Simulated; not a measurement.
# BaSnAg2Se4, r2SCAN: a self-consistent calculation at fixed positions

Program: an electronic-structure code (development build), plane waves with its own PAW datasets. The cell is a slab in vacuum. It was generated, and needn't be a real material.

## Input

Lengths are in Å, energies in eV and positions fractional. Keys for the starting density, mixing and convergence are left out.

```yaml
crystal:
  lattice:
    - [6.478011, 0.0, 0.0]
    - [-1.242075, 6.573241, 0.0]
    - [0.0, 0.0, 20.15142281]
  atoms:
    - { symbol: Ba, position: [0.864647, 0.094714, 0.42866988] }
    - { symbol: Sn, position: [0.38368, 0.611332, 0.42341351] }
    - { symbol: Ag, position: [0.354654, 0.050261, 0.54877135] }
    - { symbol: Ag, position: [0.952164, 0.638218, 0.55430143] }
    - { symbol: Se, position: [0.228426, 0.424699, 0.52762542] }
    - { symbol: Se, position: [0.761365, 0.909279, 0.57819356] }
    - { symbol: Se, position: [0.365932, 0.9577, 0.42341105] }
    - { symbol: Se, position: [0.773355, 0.563824, 0.42180644] }
kpoints:
  mp_grid: { grid: [3, 3, 1], shift: [0.0, 0.5, 0.0] }
magnetization:
  spin_polarized: false
scf:
  occupations: { method: cold, width: 0.0467 }
  lower_state_search: "off"
hamiltonian:
  pseudopotentials: { kind: paw }
  xc: r2scan
efield:
  axis: 3
  dipole_correction: true
  amplitude: 0.163
basis:
  ecutwfc: 500
```

## Result

- Free energy: -49126.4542 eV per cell, -6140.8068 eV per atom (its zero depends on the PAW datasets)
- Energy extrapolated to zero smearing: -49126.4542 eV per cell
- Valence electrons: 126
- k-points at the start of the run: 5
- Spin: not polarised

Electrons near each atom are the smooth valence density's integral over a sphere (radii in Å: Ba 1.40, Sn 1.40, Ag 1.40, Se 1.40). The spheres may overlap, only waves up to 11 Å⁻¹ are summed, and the values aren't ionic charges.

| Atom | Electrons |
|---|---|
| Ba 1 | 7.32 |
| Sn 2 | 12.31 |
| Ag 3 | 17.85 |
| Ag 4 | 18.02 |
| Se 5 | 15.01 |
| Se 6 | 14.93 |
| Se 7 | 15.19 |
| Se 8 | 14.96 |

Long-wave Fourier components of the smooth valence density, as its integral over the cell times exp(-iG·r), in electrons:

| h k l | d, Å | Re | Im |
|---|---|---|---|
| 0 0 1 | 20.151 | -114 | -3.17 |
| 0 0 2 | 10.076 | 82.5 | 3.11 |
| 0 0 3 | 6.717 | -40.3 | 1.65 |
| 0 1 0 | 6.573 | 2.11 | 22.4 |
| 1 0 0 | 6.365 | -2.80 | -7.13 |
| 0 1 1 | 6.249 | -0.22 | -12.9 |
| 0 1 -1 | 6.249 | -2.07 | -25.5 |
| 1 0 1 | 6.070 | 0.36 | 17.0 |
| 1 0 -1 | 6.070 | 3.62 | -0.28 |
| 0 1 2 | 5.505 | -2.98 | 0.30 |
| 0 1 -2 | 5.505 | 0.10 | 21.3 |
| 1 0 2 | 5.381 | 2.07 | -26.7 |
| 1 0 -2 | 5.381 | -1.85 | 3.58 |
| 1 -1 0 | 5.067 | -4.60 | -9.70 |

This state isn't known to be the ground state.
